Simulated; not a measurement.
# TaCuN2, HSE06: a self-consistent calculation at fixed positions

Program: an electronic-structure code (development build), plane waves with its own PAW datasets. The cell is strained, with displaced atoms. It was generated, and needn't be a real material.

## Input

Lengths are in Å, energies in eV and positions fractional. Keys for the starting density, mixing and convergence are left out.

```yaml
crystal:
  lattice:
    - [3.163262, -0.017378, -0.020402]
    - [-1.59668, 2.824786, -0.020808]
    - [-0.027782, -1.943761, 5.995788]
  atoms:
    - { symbol: Ta, position: [0.513028, 0.992918, 0.485808] }
    - { symbol: Cu, position: [0.03351, 0.053145, 0.005179] }
    - { symbol: "N", position: [0.15269, 0.309071, 0.339038] }
    - { symbol: "N", position: [0.860127, 0.709963, 0.636123] }
kpoints:
  mp_grid: { grid: [4, 4, 2], shift: [0, 0, 0] }
magnetization:
  spin_polarized: false
scf:
  occupations: { method: fermi_dirac, width: 0.0598 }
hamiltonian:
  pseudopotentials: { kind: paw }
  xc: hse06
basis:
  ecutwfc: 420
```

## Result

The hybrid ran on the mesh above. Its free energy and density were then corrected to a 7×7×3 mesh, by adding the change that a PBE run showed between the two meshes.

- Free energy: -17325.2797 eV per cell, -4331.3199 eV per atom (its zero depends on the PAW datasets)
- Valence electrons: 42
- k-points at the start of the run: 20
- Spin: not polarised

Electrons near each atom are the smooth valence density's integral over a sphere (radii in Å: Ta 1.40, Cu 1.40, N 1.02). The spheres may overlap, only waves up to 11 Å⁻¹ are summed, and the values aren't ionic charges.

| Atom | Electrons |
|---|---|
| Ta 1 | 11.89 |
| Cu 2 | 18.37 |
| N 3 | 5.21 |
| N 4 | 5.11 |

Long-wave Fourier components of the smooth valence density, as its integral over the cell times exp(-iG·r), in electrons:

| h k l | d, Å | Re | Im |
|---|---|---|---|
| 0 0 1 | 5.974 | 1.60 | -1.92 |
| 0 0 2 | 2.987 | 18.8 | -0.14 |
| 0 1 -1 | 2.791 | 13.8 | -4.80 |
| 1 -1 0 | 2.738 | 11.9 | 2.54 |
| 1 0 0 | 2.704 | 11.8 | -2.60 |
| 0 1 0 | 2.669 | 16.6 | -4.16 |
| 1 -1 1 | 2.647 | 21.2 | 1.22 |
| 1 0 -1 | 2.641 | 20.6 | -3.55 |
| 0 1 -2 | 2.408 | 12.9 | -3.09 |
| 1 -1 -1 | 2.357 | 11.8 | 1.32 |
| 1 0 1 | 2.318 | 11.6 | -3.25 |
| 1 0 -2 | 2.203 | 3.55 | 0.22 |
| 1 -1 2 | 2.192 | 3.45 | -0.35 |
| 0 1 1 | 2.191 | 4.64 | -5.00 |

This state isn't known to be the ground state.
